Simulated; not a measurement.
# F4S4Er4, r2SCAN: a self-consistent calculation at fixed positions

Program: an electronic-structure code (development build), plane waves with its own PAW datasets. The cell is a slab in vacuum. It was generated, and needn't be a real material.

## Input

Lengths are in Å, energies in eV and positions fractional. Keys for the starting density, mixing and convergence are left out.

```yaml
crystal:
  lattice:
    - [3.899375, 0.0, 0.0]
    - [-0.024615, -6.591827, 0.0]
    - [0.0, 0.0, 18.713117]
  atoms:
    - { symbol: F, position: [0.734372, 0.002628, 0.154362] }
    - { symbol: F, position: [0.756959, 0.011687, 0.341551] }
    - { symbol: F, position: [0.282806, 0.013035, 0.043147] }
    - { symbol: F, position: [0.236339, 0.991029, 0.24726] }
    - { symbol: S, position: [0.292609, 0.656124, 0.143286] }
    - { symbol: S, position: [0.228135, 0.65933, 0.344698] }
    - { symbol: S, position: [0.774752, 0.36929, 0.054449] }
    - { symbol: S, position: [0.72021, 0.416196, 0.255169] }
    - { symbol: Er, position: [0.24017, 0.227238, 0.142392], spin: 3.0 }
    - { symbol: Er, position: [0.177527, 0.213342, 0.339564], spin: 3.0 }
    - { symbol: Er, position: [0.754606, 0.755051, 0.055367], spin: -3.0 }
    - { symbol: Er, position: [0.785326, 0.779628, 0.239432], spin: -3.0 }
kpoints:
  mp_grid: { grid: [5, 3, 1], shift: [0.5, 0.0, 0.0] }
magnetization:
  spin_polarized: true
scf:
  occupations: { method: fermi_dirac }
hamiltonian:
  pseudopotentials: { kind: paw }
  xc: r2scan
basis:
  ecutwfc: 500
```

## Result

- Free energy: -55281.8570 eV per cell, -4606.8214 eV per atom (its zero depends on the PAW datasets)
- Energy extrapolated to zero smearing: -55281.7745 eV per cell
- Valence electrons: 140
- k-points at the start of the run: 8
- Spin: collinear
- Total spin moment of the cell: about 0.2 μB

Electrons near each atom are the smooth valence density's integral over a sphere (radii in Å: F 0.96, S 1.32, Er 1.40). The spheres may overlap, only waves up to 11 Å⁻¹ are summed, and the values aren't ionic charges. The spin moments are the program's own, from other spheres that don't overlap.

| Atom | Electrons | Spin moment, μB |
|---|---|---|
| F 1 | 6.79 | 0.00 |
| F 2 | 6.76 | 0.00 |
| F 3 | 6.71 | 0.00 |
| F 4 | 6.79 | 0.00 |
| S 5 | 5.57 | 0.01 |
| S 6 | 5.25 | 0.14 |
| S 7 | 5.45 | 0.01 |
| S 8 | 5.48 | 0.04 |
| Er 9 | 19.72 | 2.90 |
| Er 10 | 19.81 | 2.75 |
| Er 11 | 19.86 | -2.80 |
| Er 12 | 19.99 | -2.90 |

Long-wave Fourier components of the smooth valence density, as the integral over the cell of the density times exp(-iG·r), in electrons:

| h k l | d, Å | Re | Im |
|---|---|---|---|
| 0 0 1 | 18.713 | 36.5 | -102 |
| 0 0 2 | 9.357 | -28.9 | -24.9 |
| 0 1 0 | 6.592 | 24.3 | 1.92 |
| 0 0 3 | 6.238 | 15.7 | -11.9 |
| 0 1 1 | 6.217 | 1.24 | -5.58 |
| 0 1 -1 | 6.217 | 5.79 | 32.3 |
| 0 1 2 | 5.389 | 2.55 | 3.19 |
| 0 1 -2 | 5.389 | -18.9 | 5.90 |
| 0 0 4 | 4.678 | -8.52 | -31.2 |
| 0 1 3 | 4.531 | -6.57 | 2.30 |
| 0 1 -3 | 4.531 | 13.6 | 0.63 |
| 1 0 0 | 3.899 | 10.8 | 1.53 |
| 1 0 1 | 3.817 | -6.65 | 1.69 |
| 1 0 -1 | 3.817 | -2.42 | 21.2 |

This state isn't known to be the ground state. An open f shell has many self-consistent states, and a run often ends in a higher one.
